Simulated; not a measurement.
# HTa, r2SCAN: a self-consistent calculation at fixed positions

Program: an electronic-structure code (development build), plane waves with its own PAW datasets. The cell is a known structure type with other elements put in, at an estimated volume. It was generated, and needn't be a real material.

## Input

Lengths are in Å, energies in eV and positions fractional. Keys for the starting density, mixing and convergence are left out.

```yaml
crystal:
  lattice:
    - [1.424181, 2.466751, 0.0]
    - [-1.424181, 2.466751, 0.0]
    - [0.0, 0.0, 2.795039]
  atoms:
    - { symbol: H, position: [0.0, 0.0, 0.0] }
    - { symbol: Ta, position: [0.3333, 0.3334, 0.5] }
kpoints:
  mp_grid: { grid: [7, 7, 6], shift: [0.0, 0.0, 0.5] }
magnetization:
  spin_polarized: false
scf:
  occupations: { method: gaussian, width: 0.0127 }
  lower_state_search: "off"
hamiltonian:
  pseudopotentials: { kind: paw }
  xc: r2scan
basis:
  ecutwfc: 500
```

## Result

- Free energy: -9959.4140 eV per cell, -4979.7070 eV per atom (its zero depends on the PAW datasets)
- Energy extrapolated to zero smearing: -9959.4139 eV per cell
- Valence electrons: 14
- k-points at the start of the run: 48
- Spin: not polarised

Electrons near each atom are the smooth valence density's integral over a sphere (radii in Å: H 0.66, Ta 1.40). The spheres may overlap, only waves up to 11 Å⁻¹ are summed, and the values aren't ionic charges.

| Atom | Electrons |
|---|---|
| H 1 | 0.69 |
| Ta 2 | 11.57 |

Long-wave Fourier components of the smooth valence density, as its integral over the cell times exp(-iG·r), in electrons:

| h k l | d, Å | Re | Im |
|---|---|---|---|
| 0 0 1 | 2.795 | -5.48 | 0.00 |
| 0 1 0 | 2.467 | -2.00 | -4.36 |
| 1 0 0 | 2.467 | -2.00 | -4.36 |
| 1 1 0 | 2.467 | -2.00 | 4.36 |
| 0 1 1 | 1.849 | 1.78 | 2.47 |
| 0 1 -1 | 1.849 | 1.78 | 2.47 |
| 1 0 1 | 1.849 | 1.78 | 2.47 |
| 1 0 -1 | 1.849 | 1.78 | 2.47 |
| 1 1 1 | 1.849 | 1.78 | -2.47 |
| 1 1 -1 | 1.849 | 1.78 | -2.47 |
| 1 2 0 | 1.424 | 1.61 | 0.00 |
| 1 -1 0 | 1.424 | 1.61 | 0.00 |
| 2 1 0 | 1.424 | 1.61 | 0.00 |
| 0 0 2 | 1.397 | 1.66 | 0.00 |

This state isn't known to be the ground state.
